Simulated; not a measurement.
# Zr2I6, HSE06: a self-consistent calculation at fixed positions

Program: an electronic-structure code (development build), plane waves with its own PAW datasets. The cell is strained, with displaced atoms. It was generated, and needn't be a real material.

## Input

Lengths are in Å, energies in eV and positions fractional. Keys for the starting density, mixing and convergence are left out.

```yaml
crystal:
  lattice:
    - [3.714624, 6.225085, 0.056658]
    - [-3.689286, 6.210456, 0.171394]
    - [-0.105082, 0.120588, 6.749613]
  atoms:
    - { symbol: Zr, position: [0.006224, 0.971939, 0.028821] }
    - { symbol: Zr, position: [0.036236, 0.965359, 0.483444] }
    - { symbol: I, position: [0.330997, 0.697667, 0.240257] }
    - { symbol: I, position: [0.346868, 0.983224, 0.747881] }
    - { symbol: I, position: [0.005108, 0.29484, 0.25924] }
    - { symbol: I, position: [0.662591, 0.319325, 0.790218] }
    - { symbol: I, position: [0.64107, 0.047511, 0.297584] }
    - { symbol: I, position: [0.000517, 0.677858, 0.748537] }
kpoints:
  mp_grid: { grid: [2, 2, 2], shift: [0, 0, 0] }
magnetization:
  spin_polarized: false
scf:
  occupations: { method: fermi_dirac }
hamiltonian:
  pseudopotentials: { kind: paw }
  xc: hse06
basis:
  ecutwfc: 420
```

## Result

The hybrid ran on the mesh above. Its free energy and density were then corrected to a 3×3×3 mesh, by adding the change that a PBE run showed between the two meshes.

- Free energy: -53485.0319 eV per cell, -6685.6290 eV per atom (its zero depends on the PAW datasets)
- Valence electrons: 126
- k-points at the start of the run: 8
- Spin: not polarised

Electrons near each atom are the smooth valence density's integral over a sphere (radii in Å: Zr 1.40, I 1.40). The spheres may overlap, only waves up to 11 Å⁻¹ are summed, and the values aren't ionic charges.

| Atom | Electrons |
|---|---|
| Zr 1 | 9.93 |
| Zr 2 | 10.01 |
| I 3 | 15.25 |
| I 4 | 15.11 |
| I 5 | 15.21 |
| I 6 | 15.12 |
| I 7 | 15.13 |
| I 8 | 15.18 |

Long-wave Fourier components of the smooth valence density, as the integral over the cell of the density times exp(-iG·r), in electrons:

| h k l | d, Å | Re | Im |
|---|---|---|---|
| 0 0 1 | 6.744 | -1.08 | -2.48 |
| 1 0 0 | 6.373 | 16.2 | -4.02 |
| 0 1 0 | 6.346 | 26.6 | 0.58 |
| 1 1 0 | 6.215 | 25.1 | 0.23 |
| 0 1 1 | 4.729 | -10.6 | -5.68 |
| 1 1 1 | 4.655 | 1.00 | -7.45 |
| 1 0 -1 | 4.651 | 2.10 | 3.16 |
| 1 0 1 | 4.613 | -2.83 | -1.49 |
| 0 1 -1 | 4.520 | -0.24 | 3.81 |
| 1 1 -1 | 4.490 | 10.5 | 4.53 |
| 1 -1 0 | 3.701 | -26.6 | -7.36 |
| 2 1 0 | 3.623 | -20.3 | -1.08 |
| 1 2 0 | 3.608 | -14.0 | 2.35 |
| 0 0 2 | 3.372 | -50.9 | 10.2 |

This state isn't known to be the ground state.
